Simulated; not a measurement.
# O3VCe, PBE +U: a self-consistent calculation at fixed positions

Program: an electronic-structure code (development build), plane waves with its own PAW datasets. The cell is a known structure type with other elements put in, then strained and with its atoms displaced. It was generated, and needn't be a real material.

## Input

Lengths are in Å, energies in eV and positions fractional. Keys for the starting density, mixing and convergence are left out.

```yaml
crystal:
  lattice:
    - [3.92279, -0.014645, 0.009362]
    - [-0.014645, 3.838059, 0.017614]
    - [0.009362, 0.017614, 3.794311]
  atoms:
    - { symbol: O, position: [0.509057, 0.490545, 0.002531] }
    - { symbol: O, position: [0.002113, 0.49942, 0.488739] }
    - { symbol: O, position: [0.51109, 0.999642, 0.507011] }
    - { symbol: V, position: [0.493951, 0.489784, 0.51826], spin: 2.0 }
    - { symbol: Ce, position: [0.011025, 0.996811, 0.009448], spin: 1.0 }
kpoints:
  mp_grid: { grid: [5, 5, 5], shift: [0.5, 0.5, 0.5] }
magnetization:
  spin_polarized: true
scf:
  occupations: { method: fermi_dirac }
hamiltonian:
  pseudopotentials: { kind: paw }
  xc: pbe
  hubbard:
    sites:
      - { species: Ce, l: f, u_eff: 4.79 }
      - { species: V, l: d, u_eff: 6.79 }
      - { species: O, l: p, u_eff: 4.08 }
    projectors: all-electron-ortho-atomic
basis:
  ecutwfc: 420
```

## Result

- Free energy: -11186.6515 eV per cell, -2237.3303 eV per atom (its zero depends on the PAW datasets)
- Energy extrapolated to zero smearing: -11186.6515 eV per cell
- Valence electrons: 43
- k-points at the start of the run: 63
- Spin: collinear
- Total spin moment of the cell: about 3.0 μB

Electrons near each atom are the smooth valence density's integral over a sphere (radii in Å: O 0.95, V 1.40, Ce 1.40). The spheres may overlap, only waves up to 11 Å⁻¹ are summed, and the values aren't ionic charges. The spin moments are the program's own, from other spheres that don't overlap.

| Atom | Electrons | Spin moment, μB |
|---|---|---|
| O 1 | 5.89 | 0.00 |
| O 2 | 5.84 | 0.01 |
| O 3 | 5.87 | 0.00 |
| V 4 | 13.53 | 1.44 |
| Ce 5 | 9.12 | 0.97 |

Long-wave Fourier components of the smooth valence density, as the integral over the cell of the density times exp(-iG·r), in electrons:

| h k l | d, Å | Re | Im |
|---|---|---|---|
| 1 0 0 | 3.923 | -8.29 | -0.22 |
| 0 1 0 | 3.838 | -8.32 | -0.80 |
| 0 0 1 | 3.794 | -8.30 | 0.49 |
| 1 -1 0 | 2.754 | 7.32 | -0.68 |
| 1 0 1 | 2.734 | 7.19 | -1.52 |
| 1 1 0 | 2.733 | 7.11 | 0.94 |
| 1 0 -1 | 2.720 | 7.06 | 1.56 |
| 0 1 1 | 2.711 | 7.11 | -0.23 |
| 0 1 -1 | 2.686 | 6.94 | 0.85 |
| 1 -1 -1 | 2.232 | 6.61 | -1.42 |
| 1 1 1 | 2.228 | 6.58 | -0.40 |
| 1 -1 1 | 2.225 | 6.52 | -0.12 |
| 1 1 -1 | 2.207 | 6.64 | -1.66 |
| 2 0 0 | 1.961 | 15.8 | -0.62 |

This state isn't known to be the ground state. An open f shell has many self-consistent states, and a run often ends in a higher one.
